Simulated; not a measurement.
# CoLa, PBE: a self-consistent calculation at fixed positions

Program: an electronic-structure code (development build), plane waves with its own PAW datasets. The cell is a known structure type with other elements put in, then strained and with its atoms displaced. It was generated, and needn't be a real material.

## Input

Lengths are in Å, energies in eV and positions fractional. Keys for the starting density, mixing and convergence are left out.

```yaml
crystal:
  lattice:
    - [3.60238, -0.006971, -0.008254]
    - [-0.006971, 3.596271, -0.009132]
    - [-0.008254, -0.009132, 3.586242]
  atoms:
    - { symbol: Co, position: [0.96249, 0.939427, 0.938413] }
    - { symbol: La, position: [0.537257, 0.574254, 0.445474] }
kpoints:
  mp_grid: { grid: [5, 5, 5], shift: [0.5, 0.0, 0.0] }
magnetization:
  spin_polarized: false
scf:
  occupations: { method: fermi_dirac }
  lower_state_search: "off"
hamiltonian:
  pseudopotentials: { kind: paw }
  xc: pbe
basis:
  ecutwfc: 420
```

## Result

- Free energy: -11375.8501 eV per cell, -5687.9250 eV per atom (its zero depends on the PAW datasets)
- Energy extrapolated to zero smearing: -11375.8195 eV per cell
- Valence electrons: 28
- k-points at the start of the run: 63
- Spin: not polarised

Electrons near each atom are the smooth valence density's integral over a sphere (radii in Å: Co 1.39, La 1.40). The spheres may overlap, only waves up to 11 Å⁻¹ are summed, and the values aren't ionic charges.

| Atom | Electrons |
|---|---|
| Co 1 | 16.46 |
| La 2 | 8.38 |

Long-wave Fourier components of the smooth valence density, as its integral over the cell times exp(-iG·r), in electrons:

| h k l | d, Å | Re | Im |
|---|---|---|---|
| 1 0 0 | 3.602 | 8.25 | 4.49 |
| 0 1 0 | 3.596 | 8.03 | 7.54 |
| 0 0 1 | 3.586 | 7.79 | 3.43 |
| 1 -1 0 | 2.550 | 14.2 | -0.99 |
| 1 0 -1 | 2.547 | 13.8 | -3.28 |
| 0 1 -1 | 2.546 | 13.5 | -2.14 |
| 1 1 0 | 2.540 | 11.5 | 4.81 |
| 1 0 1 | 2.536 | 12.1 | 7.01 |
| 0 1 1 | 2.533 | 11.0 | 7.61 |
| 1 1 -1 | 2.080 | 8.72 | 3.73 |
| 1 -1 1 | 2.079 | 8.17 | 1.45 |
| 1 -1 -1 | 2.078 | 6.83 | -4.82 |
| 1 1 1 | 2.066 | 3.67 | 8.84 |
| 2 0 0 | 1.801 | 8.48 | 3.58 |

This state isn't known to be the ground state.
